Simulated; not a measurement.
# V2Ag2Te4, PBE: a self-consistent calculation at fixed positions

Program: an electronic-structure code (development build), plane waves with its own PAW datasets. The cell is a known structure type with other elements put in, at an estimated volume. It was generated, and needn't be a real material.

## Input

Lengths are in Å, energies in eV and positions fractional. Keys for the starting density, mixing and convergence are left out.

```yaml
crystal:
  lattice:
    - [0.0, 6.320013, 0.0]
    - [6.320013, 0.0, 0.0]
    - [3.160006, 3.160006, -5.93756]
  atoms:
    - { symbol: V, position: [0.5, 0.5, 0.0], spin: 2, spin_axis: [0.79493, -0.18131, -0.57898] }
    - { symbol: V, position: [0.25, 0.75, 0.5], spin: 2, spin_axis: [0.1125, -0.70094, -0.70429] }
    - { symbol: Ag, position: [0.0, 0.0, 0.0] }
    - { symbol: Ag, position: [0.75, 0.25, 0.5] }
    - { symbol: Te, position: [0.375, 0.385, 0.75] }
    - { symbol: Te, position: [0.615, 0.125, 0.25] }
    - { symbol: Te, position: [0.875, 0.865, 0.75] }
    - { symbol: Te, position: [0.135, 0.625, 0.25] }
kpoints:
  mp_grid: { grid: [3, 3, 3], shift: [0.0, 0.0, 0.5] }
magnetization:
  noncollinear: true
  spin_orbit: false
scf:
  occupations: { method: fermi_dirac }
hamiltonian:
  pseudopotentials: { kind: paw }
  xc: pbe
basis:
  ecutwfc: 420
```

## Result

- Free energy: -48926.1381 eV per cell, -6115.7673 eV per atom (its zero depends on the PAW datasets)
- Energy extrapolated to zero smearing: -48926.0707 eV per cell
- Valence electrons: 128
- k-points at the start of the run: 6
- Spin: spinor wavefunctions
- Total spin moment of the cell: about (2.0, -2.0, -2.9) μB

Electrons near each atom are the smooth valence density's integral over a sphere (radii in Å: V 1.40, Ag 1.40, Te 1.40). The spheres may overlap, only waves up to 11 Å⁻¹ are summed, and the values aren't ionic charges. The spin moments are the program's own, under a smooth weight round each atom that overlaps its neighbours', so an atom can show some of a neighbour's spin and they needn't add up to the total.

| Atom | Electrons | Spin moment (x, y, z), μB |
|---|---|---|
| V 1 | 11.99 | 0.93, -0.90, -1.31 |
| V 2 | 11.99 | 0.93, -0.90, -1.31 |
| Ag 3 | 18.11 | -0.02, 0.02, 0.03 |
| Ag 4 | 18.11 | -0.02, 0.02, 0.03 |
| Te 5 | 14.24 | -0.03, 0.03, 0.05 |
| Te 6 | 14.24 | -0.03, 0.03, 0.05 |
| Te 7 | 14.24 | -0.03, 0.03, 0.05 |
| Te 8 | 14.24 | -0.03, 0.03, 0.05 |

Long-wave Fourier components of the smooth valence density, as its integral over the cell times exp(-iG·r), in electrons:

| h k l | d, Å | Re | Im |
|---|---|---|---|
| 0 1 0 | 5.579 | 4.35 | -4.35 |
| 0 1 1 | 5.579 | 4.35 | 4.35 |
| 1 0 0 | 5.579 | 4.35 | 4.35 |
| 1 0 1 | 5.579 | 4.35 | -4.35 |
| 1 1 0 | 3.571 | 46.7 | 43.0 |
| 1 -1 1 | 3.571 | 46.7 | 43.0 |
| 1 -1 -1 | 3.571 | 46.7 | -43.0 |
| 1 1 2 | 3.571 | 46.7 | -43.0 |
| 0 1 2 | 3.355 | 5.57 | -5.57 |
| 0 1 -1 | 3.355 | 5.57 | 5.57 |
| 1 0 2 | 3.355 | 5.57 | 5.57 |
| 1 0 -1 | 3.355 | 5.57 | -5.57 |
| 0 2 1 | 3.160 | 4.32 | 0.00 |
| 2 0 1 | 3.160 | 4.32 | 0.00 |

This state isn't known to be the ground state.
